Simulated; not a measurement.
# ThTi2O6, PBE: a self-consistent calculation at fixed positions

Program: an electronic-structure code (development build), plane waves with its own PAW datasets. The cell is strained, with displaced atoms. It was generated, and needn't be a real material.

## Input

Lengths are in Å, energies in eV and positions fractional. Keys for the starting density, mixing and convergence are left out.

```yaml
crystal:
  lattice:
    - [-0.097174, 3.807455, 0.032326]
    - [4.97535, -2.028461, 0.082058]
    - [-1.695499, 1.890208, -6.204606]
  atoms:
    - { symbol: Th, position: [0.00499, 0.999234, 0.9921] }
    - { symbol: Ti, position: [0.8271, 0.245852, 0.597972] }
    - { symbol: Ti, position: [0.180637, 0.744982, 0.39741] }
    - { symbol: O, position: [0.982148, 0.637843, 0.678154] }
    - { symbol: O, position: [0.0252, 0.364157, 0.312944] }
    - { symbol: O, position: [0.664173, 0.211543, 0.889241] }
    - { symbol: O, position: [0.335301, 0.793577, 0.11259] }
    - { symbol: O, position: [0.288426, 0.15722, 0.580801] }
    - { symbol: O, position: [0.712033, 0.846146, 0.415496] }
kpoints:
  mp_grid: { grid: [5, 4, 3], shift: [0.0, 0.5, 0.5] }
magnetization:
  spin_polarized: false
scf:
  occupations: { method: fermi_dirac }
  lower_state_search: "off"
hamiltonian:
  pseudopotentials: { kind: paw }
  xc: pbe
basis:
  ecutwfc: 420
```

## Result

- Free energy: -21652.4618 eV per cell, -2405.8291 eV per atom (its zero depends on the PAW datasets)
- Energy extrapolated to zero smearing: -21652.4618 eV per cell
- Valence electrons: 72
- k-points at the start of the run: 30
- Spin: not polarised

Electrons near each atom are the smooth valence density's integral over a sphere (radii in Å: Th 1.40, Ti 1.40, O 0.95). The spheres may overlap, only waves up to 11 Å⁻¹ are summed, and the values aren't ionic charges.

| Atom | Electrons |
|---|---|
| Th 1 | 8.61 |
| Ti 2 | 12.04 |
| Ti 3 | 12.17 |
| O 4 | 5.79 |
| O 5 | 5.79 |
| O 6 | 5.74 |
| O 7 | 5.73 |
| O 8 | 5.77 |
| O 9 | 5.77 |

Long-wave Fourier components of the smooth valence density, as its integral over the cell times exp(-iG·r), in electrons:

| h k l | d, Å | Re | Im |
|---|---|---|---|
| 0 0 1 | 6.186 | -13.6 | -0.11 |
| 0 1 0 | 4.732 | 8.89 | -0.02 |
| 0 1 -1 | 4.387 | -7.78 | -0.54 |
| 1 -1 1 | 3.537 | 14.7 | -0.20 |
| 1 0 0 | 3.444 | 14.2 | -0.57 |
| 1 -1 0 | 3.376 | -17.3 | 0.55 |
| 0 1 1 | 3.341 | 16.9 | 0.39 |
| 1 0 1 | 3.239 | -16.4 | 0.30 |
| 0 0 2 | 3.093 | 8.65 | 0.29 |
| 0 1 -2 | 2.994 | 17.0 | -0.56 |
| 1 -1 2 | 2.836 | 1.52 | 0.01 |
| 1 0 -1 | 2.821 | 2.32 | -0.21 |
| 1 -1 -1 | 2.600 | -4.32 | -1.06 |
| 1 -2 1 | 2.550 | 5.51 | -0.94 |

This state isn't known to be the ground state.
